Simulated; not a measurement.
# AsIHf2, PBE: a self-consistent calculation at fixed positions

Program: an electronic-structure code (development build), plane waves with its own PAW datasets. The cell is a known structure type with other elements put in, then strained and with its atoms displaced. It was generated, and needn't be a real material.

## Input

Lengths are in Å, energies in eV and positions fractional. Keys for the starting density, mixing and convergence are left out.

```yaml
crystal:
  lattice:
    - [2.088409, 3.633103, -0.006106]
    - [-2.127797, 3.655843, 0.013342]
    - [-2.147531, 1.233251, 7.128276]
  atoms:
    - { symbol: As, position: [0.456697, 0.055109, 0.469169] }
    - { symbol: I, position: [0.994472, 0.03908, 0.998195] }
    - { symbol: Hf, position: [0.229002, 0.543872, 0.719555] }
    - { symbol: Hf, position: [0.760603, 0.48002, 0.308084] }
kpoints:
  mp_grid: { grid: [5, 5, 3], shift: [0.5, 0.5, 0.5] }
magnetization:
  spin_polarized: false
scf:
  occupations: { method: fermi_dirac }
  lower_state_search: "off"
hamiltonian:
  pseudopotentials: { kind: paw }
  xc: pbe
basis:
  ecutwfc: 420
```

## Result

- Free energy: -43811.7008 eV per cell, -10952.9252 eV per atom (its zero depends on the PAW datasets)
- Energy extrapolated to zero smearing: -43811.6205 eV per cell
- Valence electrons: 84
- k-points at the start of the run: 38
- Spin: not polarised

Electrons near each atom are the smooth valence density's integral over a sphere (radii in Å: As 1.40, I 1.40, Hf 1.40). The spheres may overlap, only waves up to 11 Å⁻¹ are summed, and the values aren't ionic charges.

| Atom | Electrons |
|---|---|
| As 1 | 14.24 |
| I 2 | 15.09 |
| Hf 3 | 23.68 |
| Hf 4 | 23.87 |

Long-wave Fourier components of the smooth valence density, as its integral over the cell times exp(-iG·r), in electrons:

| h k l | d, Å | Re | Im |
|---|---|---|---|
| 0 0 1 | 7.117 | -11.5 | -1.35 |
| 0 1 1 | 3.619 | 3.11 | -1.42 |
| 1 1 0 | 3.591 | 4.01 | -1.80 |
| 1 0 0 | 3.577 | 4.55 | -2.45 |
| 0 0 2 | 3.559 | -10.1 | 10.2 |
| 0 1 0 | 3.458 | -15.6 | -3.76 |
| 1 1 1 | 3.451 | -14.8 | 3.88 |
| 1 0 -1 | 3.446 | -14.6 | -3.31 |
| 0 1 2 | 3.035 | 51.6 | -9.90 |
| 1 1 -1 | 3.007 | 51.6 | -3.40 |
| 1 0 1 | 2.993 | 51.0 | 3.17 |
| 1 0 -2 | 2.776 | 14.2 | 4.18 |
| 1 1 2 | 2.775 | 14.4 | -7.83 |
| 0 1 -1 | 2.770 | 16.1 | 2.69 |

This state isn't known to be the ground state.
